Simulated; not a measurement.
# Pt7Be4Te, a composed functional: a self-consistent calculation at fixed positions

Program: an electronic-structure code (development build), plane waves with its own PAW datasets. The cell is a known structure type with other elements put in, at an estimated volume. It was generated, and needn't be a real material.

## Input

Lengths are in Å, energies in eV and positions fractional. Keys for the starting density, mixing and convergence are left out.

```yaml
crystal:
  lattice:
    - [0.0, 4.297721, 4.297721]
    - [4.297721, 0.0, 4.297721]
    - [4.297721, 4.297721, 0.0]
  atoms:
    - { symbol: Pt, position: [0.75, 0.75, 0.75] }
    - { symbol: Pt, position: [0.7468, 0.2532, 0.2532] }
    - { symbol: Pt, position: [0.7468, 0.2532, 0.7468] }
    - { symbol: Pt, position: [0.2532, 0.7468, 0.7468] }
    - { symbol: Pt, position: [0.2532, 0.7468, 0.2532] }
    - { symbol: Pt, position: [0.7468, 0.7468, 0.2532] }
    - { symbol: Pt, position: [0.2532, 0.2532, 0.7468] }
    - { symbol: Be, position: [0.627, 0.627, 0.627] }
    - { symbol: Be, position: [0.119, 0.627, 0.627] }
    - { symbol: Be, position: [0.627, 0.627, 0.119] }
    - { symbol: Be, position: [0.627, 0.119, 0.627] }
    - { symbol: Te, position: [0.0, 0.0, 0.0] }
kpoints:
  mp_grid: { grid: [4, 4, 4], shift: [0.0, 0.0, 0.0] }
magnetization:
  spin_polarized: false
scf:
  occupations: { method: fermi_dirac }
  lower_state_search: "off"
hamiltonian:
  pseudopotentials: { kind: paw }
  xc: { exchange: pbe, correlation: pbe }
basis:
  ecutwfc: 420
```

## Result

- Free energy: -94985.8349 eV per cell, -7915.4862 eV per atom (its zero depends on the PAW datasets)
- Energy extrapolated to zero smearing: -94985.7594 eV per cell
- Valence electrons: 150
- k-points at the start of the run: 8
- Spin: not polarised

Electrons near each atom are the smooth valence density's integral over a sphere (radii in Å: Pt 1.40, Be 1.31, Te 1.40). The spheres may overlap, only waves up to 11 Å⁻¹ are summed, and the values aren't ionic charges.

| Atom | Electrons |
|---|---|
| Pt 1 | 17.97 |
| Pt 2 | 17.76 |
| Pt 3 | 17.76 |
| Pt 4 | 17.76 |
| Pt 5 | 17.76 |
| Pt 6 | 17.76 |
| Pt 7 | 17.76 |
| Be 8 | 6.42 |
| Be 9 | 6.42 |
| Be 10 | 6.42 |
| Be 11 | 6.42 |
| Te 12 | 16.88 |

Long-wave Fourier components of the smooth valence density, as its integral over the cell times exp(-iG·r), in electrons:

| h k l | d, Å | Re | Im |
|---|---|---|---|
| 0 0 1 | 4.963 | 9.07 | 16.7 |
| 0 1 0 | 4.963 | 9.07 | 16.7 |
| 1 0 0 | 4.963 | 9.07 | 16.7 |
| 1 1 1 | 4.963 | 9.07 | -16.7 |
| 0 1 1 | 4.298 | 25.6 | 0.00 |
| 1 0 1 | 4.298 | 25.6 | 0.00 |
| 1 1 0 | 4.298 | 25.6 | 0.00 |
| 0 1 -1 | 3.039 | -1.54 | 0.00 |
| 1 0 -1 | 3.039 | -1.54 | 0.00 |
| 1 1 2 | 3.039 | -1.54 | 0.00 |
| 1 2 1 | 3.039 | -1.54 | 0.00 |
| 1 -1 0 | 3.039 | -1.54 | 0.00 |
| 2 1 1 | 3.039 | -1.54 | 0.00 |
| 0 1 2 | 2.592 | 9.30 | -8.67 |

This state isn't known to be the ground state.
